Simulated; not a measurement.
# S2Nb, RPBE: a self-consistent calculation at fixed positions

Program: an electronic-structure code (development build), plane waves with its own PAW datasets. The cell matches entry 1538044 of the Crystallography Open Database, at 0.997 times its volume per atom.

## Input

Lengths are in Å, energies in eV and positions fractional. Keys for the starting density, mixing and convergence are left out.

```yaml
crystal:
  lattice:
    - [1.66343616, 0.96038712, 5.92775716]
    - [-1.66343616, 0.96038712, 5.92775716]
    - [0.0, -1.92077423, 5.92775716]
  atoms:
    - { symbol: S, position: [0.25, 0.25, 0.25] }
    - { symbol: S, position: [0.75, 0.75, 0.75] }
    - { symbol: Nb, position: [0.0, 0.0, 0.0] }
kpoints:
  mp_grid: { grid: [6, 6, 6], shift: [0.5, 0.5, 0.5] }
magnetization:
  spin_polarized: false
scf:
  occupations: { method: fermi_dirac, width: 0.0955 }
  lower_state_search: "off"
hamiltonian:
  pseudopotentials: { kind: paw }
  xc: rpbe
basis:
  ecutwfc: 420
```

## Result

- Free energy: -6373.0328 eV per cell, -2124.3443 eV per atom (its zero depends on the PAW datasets)
- Energy extrapolated to zero smearing: -6373.0021 eV per cell
- Valence electrons: 25
- k-points at the start of the run: 28
- Spin: not polarised

Electrons near each atom are the smooth valence density's integral over a sphere (radii in Å: S 1.32, Nb 1.40). The spheres may overlap, only waves up to 11 Å⁻¹ are summed, and the values aren't ionic charges.

| Atom | Electrons |
|---|---|
| S 1 | 5.52 |
| S 2 | 5.52 |
| Nb 3 | 11.61 |

Long-wave Fourier components of the smooth valence density, as the integral over the cell of the density times exp(-iG·r), in electrons:

| h k l | d, Å | Re | Im |
|---|---|---|---|
| 1 1 1 | 5.928 | 10.7 | 0.00 |
| 2 2 2 | 2.964 | 1.48 | 0.00 |
| 0 1 0 | 2.844 | 6.35 | 0.00 |
| 0 0 1 | 2.844 | 6.35 | 0.00 |
| 1 0 0 | 2.844 | 6.35 | 0.00 |
| 0 1 1 | 2.741 | 1.63 | 0.00 |
| 1 1 0 | 2.741 | 1.63 | 0.00 |
| 1 0 1 | 2.741 | 1.63 | 0.00 |
| 1 2 1 | 2.418 | 8.37 | 0.00 |
| 1 1 2 | 2.418 | 8.37 | 0.00 |
| 2 1 1 | 2.418 | 8.37 | 0.00 |
| 1 2 2 | 2.239 | 4.42 | 0.00 |
| 2 2 1 | 2.239 | 4.42 | 0.00 |
| 2 1 2 | 2.239 | 4.42 | 0.00 |

This state isn't known to be the ground state.
